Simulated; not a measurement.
# Ru2H2Si2, LDA with spin-orbit coupling: a self-consistent calculation at fixed positions

Program: an electronic-structure code (development build), plane waves with its own PAW datasets. The cell is a known structure type with other elements put in, at an estimated volume. It was generated, and needn't be a real material.

## Input

Lengths are in Å, energies in eV and positions fractional. Keys for the starting density, mixing and convergence are left out.

```yaml
crystal:
  lattice:
    - [3.55005502, 0.0, 0.0]
    - [0.0, 3.55005502, 0.0]
    - [0.0, 0.0, 5.83132664]
  atoms:
    - { symbol: Ru, position: [0.75, 0.25, 0.0], spin: 2, spin_axis: [0.0, 0.0, 1.0] }
    - { symbol: Ru, position: [0.25, 0.75, 0.0], spin: -2, spin_axis: [0.0, 0.0, 1.0] }
    - { symbol: H, position: [0.25, 0.25, 0.676] }
    - { symbol: H, position: [0.75, 0.75, 0.324] }
    - { symbol: Si, position: [0.25, 0.25, 0.173] }
    - { symbol: Si, position: [0.75, 0.75, 0.827] }
kpoints:
  mp_grid: { grid: [5, 5, 3], shift: [0.5, 0.5, 0.0] }
magnetization:
  noncollinear: true
  spin_orbit: true
scf:
  occupations: { method: fermi_dirac }
hamiltonian:
  pseudopotentials: { kind: paw_fr }
  xc: lda
basis:
  ecutwfc: 420
```

## Result

- Free energy: -12757.4786 eV per cell, -2126.2464 eV per atom (its zero depends on the PAW datasets)
- Energy extrapolated to zero smearing: -12757.4238 eV per cell
- Valence electrons: 42
- k-points at the start of the run: 15
- Spin: spinor wavefunctions, with every site's spin moment under 0.01 μB

Electrons near each atom are the smooth valence density's integral over a sphere (radii in Å: Ru 1.40, H 0.66, Si 1.40). The spheres may overlap, only waves up to 11 Å⁻¹ are summed, and the values aren't ionic charges.

| Atom | Electrons |
|---|---|
| Ru 1 | 16.86 |
| Ru 2 | 16.86 |
| H 3 | 0.44 |
| H 4 | 0.44 |
| Si 5 | 5.84 |
| Si 6 | 5.84 |

Long-wave Fourier components of the smooth valence density, as its integral over the cell times exp(-iG·r), in electrons:

| h k l | d, Å | Re | Im |
|---|---|---|---|
| 0 0 1 | 5.831 | 29.7 | 0.00 |
| 0 1 1 | 3.032 | -0.89 | 0.00 |
| 0 1 -1 | 3.032 | 0.89 | 0.00 |
| 1 0 1 | 3.032 | -0.89 | 0.00 |
| 1 0 -1 | 3.032 | 0.89 | 0.00 |
| 0 0 2 | 2.916 | 17.4 | 0.00 |
| 1 1 0 | 2.510 | 14.2 | 0.00 |
| 1 -1 0 | 2.510 | -14.2 | 0.00 |
| 1 1 1 | 2.306 | 14.4 | 0.00 |
| 1 1 -1 | 2.306 | 14.4 | 0.00 |
| 1 -1 1 | 2.306 | -14.4 | 0.00 |
| 1 -1 -1 | 2.306 | -14.4 | 0.00 |
| 0 1 2 | 2.253 | -1.52 | 0.00 |
| 0 1 -2 | 2.253 | 1.52 | 0.00 |

This state isn't known to be the ground state.
